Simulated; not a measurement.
# Sn4Ni4Li4, PBE: a self-consistent calculation at fixed positions

Program: an electronic-structure code (development build), plane waves with its own PAW datasets. The cell is disordered. It was generated, and needn't be a real material.

## Input

Lengths are in Å, energies in eV and positions fractional. Keys for the starting density, mixing and convergence are left out.

```yaml
crystal:
  lattice:
    - [6.432259, 1.455116, 0.346204]
    - [-0.584267, 4.838936, 1.070315]
    - [1.151036, 0.322667, 5.957818]
  atoms:
    - { symbol: Sn, position: [0.012067, 0.020431, 0.949204] }
    - { symbol: Sn, position: [0.615955, 0.485299, 0.672802] }
    - { symbol: Sn, position: [0.319047, 0.866866, 0.16459] }
    - { symbol: Sn, position: [0.69046, 0.66859, 0.201461] }
    - { symbol: Ni, position: [0.622012, 0.195791, 0.075064] }
    - { symbol: Ni, position: [0.271455, 0.496441, 0.5592] }
    - { symbol: Ni, position: [0.31184, 0.994245, 0.592357] }
    - { symbol: Ni, position: [0.602363, 0.937969, 0.789509] }
    - { symbol: Li, position: [0.787573, 0.175143, 0.397343] }
    - { symbol: Li, position: [0.962991, 0.715197, 0.416368] }
    - { symbol: Li, position: [0.154591, 0.326872, 0.251559] }
    - { symbol: Li, position: [0.931883, 0.543376, 0.839455] }
kpoints:
  mp_grid: { grid: [3, 4, 3], shift: [0.5, 0.0, 0.0] }
magnetization:
  spin_polarized: false
scf:
  occupations: { method: fermi_dirac }
  lower_state_search: "off"
hamiltonian:
  pseudopotentials: { kind: paw }
  xc: pbe
basis:
  ecutwfc: 420
```

## Result

- Free energy: -48272.2117 eV per cell, -4022.6843 eV per atom (its zero depends on the PAW datasets)
- Energy extrapolated to zero smearing: -48272.1038 eV per cell
- Valence electrons: 140
- k-points at the start of the run: 19
- Spin: not polarised

Electrons near each atom are the smooth valence density's integral over a sphere (radii in Å: Sn 1.40, Ni 1.38, Li 1.40). The spheres may overlap, only waves up to 11 Å⁻¹ are summed, and the values aren't ionic charges.

| Atom | Electrons |
|---|---|
| Sn 1 | 12.48 |
| Sn 2 | 12.57 |
| Sn 3 | 12.62 |
| Sn 4 | 12.62 |
| Ni 5 | 17.80 |
| Ni 6 | 17.60 |
| Ni 7 | 17.48 |
| Ni 8 | 17.78 |
| Li 9 | 3.08 |
| Li 10 | 3.18 |
| Li 11 | 2.87 |
| Li 12 | 3.14 |

Long-wave Fourier components of the smooth valence density, as its integral over the cell times exp(-iG·r), in electrons:

| h k l | d, Å | Re | Im |
|---|---|---|---|
| 1 0 0 | 6.389 | -33.8 | -0.96 |
| 0 0 1 | 5.743 | 1.86 | 13.3 |
| 1 0 1 | 4.860 | 6.51 | 23.3 |
| 0 1 0 | 4.838 | 19.2 | 5.33 |
| 0 1 1 | 4.181 | 25.9 | 0.37 |
| 1 1 0 | 3.963 | 0.29 | -4.43 |
| 1 1 1 | 3.903 | 5.39 | -4.39 |
| 1 0 -1 | 3.854 | -1.18 | 38.0 |
| 1 -1 0 | 3.759 | -10.6 | -3.79 |
| 0 1 -1 | 3.354 | 21.6 | -12.0 |
| 1 -1 -1 | 3.199 | 1.95 | -5.05 |
| 2 0 0 | 3.194 | -21.0 | -21.7 |
| 2 0 1 | 3.111 | 31.3 | -14.2 |
| 1 -1 1 | 3.094 | -13.9 | -1.33 |

This state isn't known to be the ground state.
